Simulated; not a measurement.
# LaBi2O4I, r2SCAN with spin-orbit coupling: a self-consistent calculation at fixed positions

Program: an electronic-structure code (development build), plane waves with its own PAW datasets. The cell is strained, with displaced atoms. It was generated, and needn't be a real material.

## Input

Lengths are in Å, energies in eV and positions fractional. Keys for the starting density, mixing and convergence are left out.

```yaml
crystal:
  lattice:
    - [3.911593, -0.016622, -0.019294]
    - [-0.016622, 3.907137, -0.009628]
    - [-0.046565, -0.023237, 9.465645]
  atoms:
    - { symbol: La, position: [0.024905, 0.976943, 0.997596] }
    - { symbol: Bi, position: [0.480119, 0.467422, 0.744654] }
    - { symbol: Bi, position: [0.484888, 0.50389, 0.264381] }
    - { symbol: O, position: [0.510146, 0.039405, 0.86404] }
    - { symbol: O, position: [0.99625, 0.477796, 0.856928] }
    - { symbol: O, position: [0.517262, 0.993107, 0.155309] }
    - { symbol: O, position: [0.0094, 0.506287, 0.121312] }
    - { symbol: I, position: [0.020255, 0.013228, 0.497931] }
kpoints:
  mp_grid: { grid: [5, 5, 2], shift: [0.5, 0.0, 0.0] }
magnetization:
  noncollinear: true
  spin_orbit: true
scf:
  occupations: { method: cold, width: 0.111 }
hamiltonian:
  pseudopotentials: { kind: paw_fr }
  xc: r2scan
basis:
  ecutwfc: 500
```

## Result

- Free energy: -40799.2141 eV per cell, -5099.9018 eV per atom (its zero depends on the PAW datasets)
- Energy extrapolated to zero smearing: -40799.2141 eV per cell
- Valence electrons: 82
- k-points at the start of the run: 26
- Spin: spinor wavefunctions, with every site's spin moment under 0.01 μB

Electrons near each atom are the smooth valence density's integral over a sphere (radii in Å: La 1.40, Bi 1.40, O 0.95, I 1.40). The spheres may overlap, only waves up to 11 Å⁻¹ are summed, and the values aren't ionic charges.

| Atom | Electrons |
|---|---|
| La 1 | 8.53 |
| Bi 2 | 12.86 |
| Bi 3 | 12.70 |
| O 4 | 5.80 |
| O 5 | 5.77 |
| O 6 | 5.73 |
| O 7 | 5.74 |
| I 8 | 15.15 |

Long-wave Fourier components of the smooth valence density, as the integral over the cell of the density times exp(-iG·r), in electrons:

| h k l | d, Å | Re | Im |
|---|---|---|---|
| 0 0 1 | 9.465 | 7.09 | 0.08 |
| 0 0 2 | 4.733 | -5.08 | 1.98 |
| 1 0 0 | 3.911 | -1.41 | -3.92 |
| 0 1 0 | 3.907 | -1.40 | -3.47 |
| 1 0 -1 | 3.627 | -4.49 | 0.37 |
| 0 1 -1 | 3.618 | -9.56 | 1.66 |
| 0 1 1 | 3.605 | -1.91 | -0.07 |
| 1 0 1 | 3.602 | -4.11 | 1.89 |
| 0 0 3 | 3.155 | -18.8 | -0.45 |
| 1 0 -2 | 3.030 | 31.5 | 0.37 |
| 0 1 -2 | 3.020 | 26.3 | 1.52 |
| 0 1 2 | 3.006 | 30.1 | 1.15 |
| 1 0 2 | 3.000 | 31.0 | -1.41 |
| 1 -1 0 | 2.776 | 10.0 | -0.72 |

This state isn't known to be the ground state.
